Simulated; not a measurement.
# Ta4O10, r2SCAN: a self-consistent calculation at fixed positions

Program: an electronic-structure code (development build), plane waves with its own PAW datasets. The cell is strained, with displaced atoms. It was generated, and needn't be a real material.

## Input

Lengths are in Å, energies in eV and positions fractional. Keys for the starting density, mixing and convergence are left out.

```yaml
crystal:
  lattice:
    - [6.27605724, 2.35840581, -0.06582331]
    - [6.27717514, -2.36135052, -0.03575628]
    - [1.37979211, 0.0328723, -5.33695352]
  atoms:
    - { symbol: Ta, position: [0.38081316, 0.90791064, 0.72698341] }
    - { symbol: Ta, position: [0.11243721, 0.61272582, 0.7511065] }
    - { symbol: Ta, position: [0.61573982, 0.10113376, 0.25239078] }
    - { symbol: Ta, position: [0.88612955, 0.39162677, 0.23602828] }
    - { symbol: O, position: [0.10274031, 0.89944739, 0.75980826] }
    - { symbol: O, position: [0.91276474, 0.09615199, 0.24302543] }
    - { symbol: O, position: [0.42453416, 0.33553856, 0.01583108] }
    - { symbol: O, position: [0.66738387, 0.56214798, 0.49329926] }
    - { symbol: O, position: [0.56158033, 0.65638978, 0.9852128] }
    - { symbol: O, position: [0.33888696, 0.45513784, 0.5074246] }
    - { symbol: O, position: [0.70884358, 0.88273788, 0.64458641] }
    - { symbol: O, position: [0.14147804, 0.26976376, 0.85128824] }
    - { symbol: O, position: [0.27885929, 0.12733176, 0.34288381] }
    - { symbol: O, position: [0.88184173, 0.72453641, 0.15483176] }
kpoints:
  mp_grid: { grid: [4, 4, 4], shift: [0.5, 0.0, 0.5] }
magnetization:
  spin_polarized: false
scf:
  occupations: { method: fermi_dirac }
  lower_state_search: "off"
hamiltonian:
  pseudopotentials: { kind: paw }
  xc: r2scan
basis:
  ecutwfc: 500
```

## Result

- Free energy: -45475.8392 eV per cell, -3248.2742 eV per atom (its zero depends on the PAW datasets)
- Energy extrapolated to zero smearing: -45475.8392 eV per cell
- Valence electrons: 112
- k-points at the start of the run: 32
- Spin: not polarised

Electrons near each atom are the smooth valence density's integral over a sphere (radii in Å: Ta 1.40, O 0.95). The spheres may overlap, only waves up to 11 Å⁻¹ are summed, and the values aren't ionic charges.

| Atom | Electrons |
|---|---|
| Ta 1 | 12.67 |
| Ta 2 | 12.89 |
| Ta 3 | 12.87 |
| Ta 4 | 12.73 |
| O 5 | 5.90 |
| O 6 | 5.88 |
| O 7 | 6.09 |
| O 8 | 6.07 |
| O 9 | 5.94 |
| O 10 | 6.14 |
| O 11 | 5.88 |
| O 12 | 5.94 |
| O 13 | 5.90 |
| O 14 | 5.93 |

Long-wave Fourier components of the smooth valence density, as its integral over the cell times exp(-iG·r), in electrons:

| h k l | d, Å | Re | Im |
|---|---|---|---|
| 1 1 0 | 6.064 | -11.7 | 0.06 |
| 0 0 1 | 5.325 | -0.09 | -0.46 |
| 1 1 1 | 4.639 | 0.49 | 0.64 |
| 0 1 0 | 4.404 | 0.14 | 0.08 |
| 1 0 0 | 4.393 | -1.02 | -1.40 |
| 1 0 1 | 3.579 | 26.7 | -0.99 |
| 1 1 -1 | 3.570 | -0.13 | 0.61 |
| 0 1 1 | 3.539 | -24.1 | -1.42 |
| 0 1 -1 | 3.265 | 18.9 | -1.94 |
| 1 0 -1 | 3.226 | -18.8 | 0.57 |
| 1 2 0 | 3.076 | 0.59 | 0.69 |
| 2 1 0 | 3.065 | 5.31 | 0.04 |
| 2 2 0 | 3.032 | -25.2 | -0.32 |
| 2 2 1 | 2.987 | -1.84 | -1.49 |

This state isn't known to be the ground state.
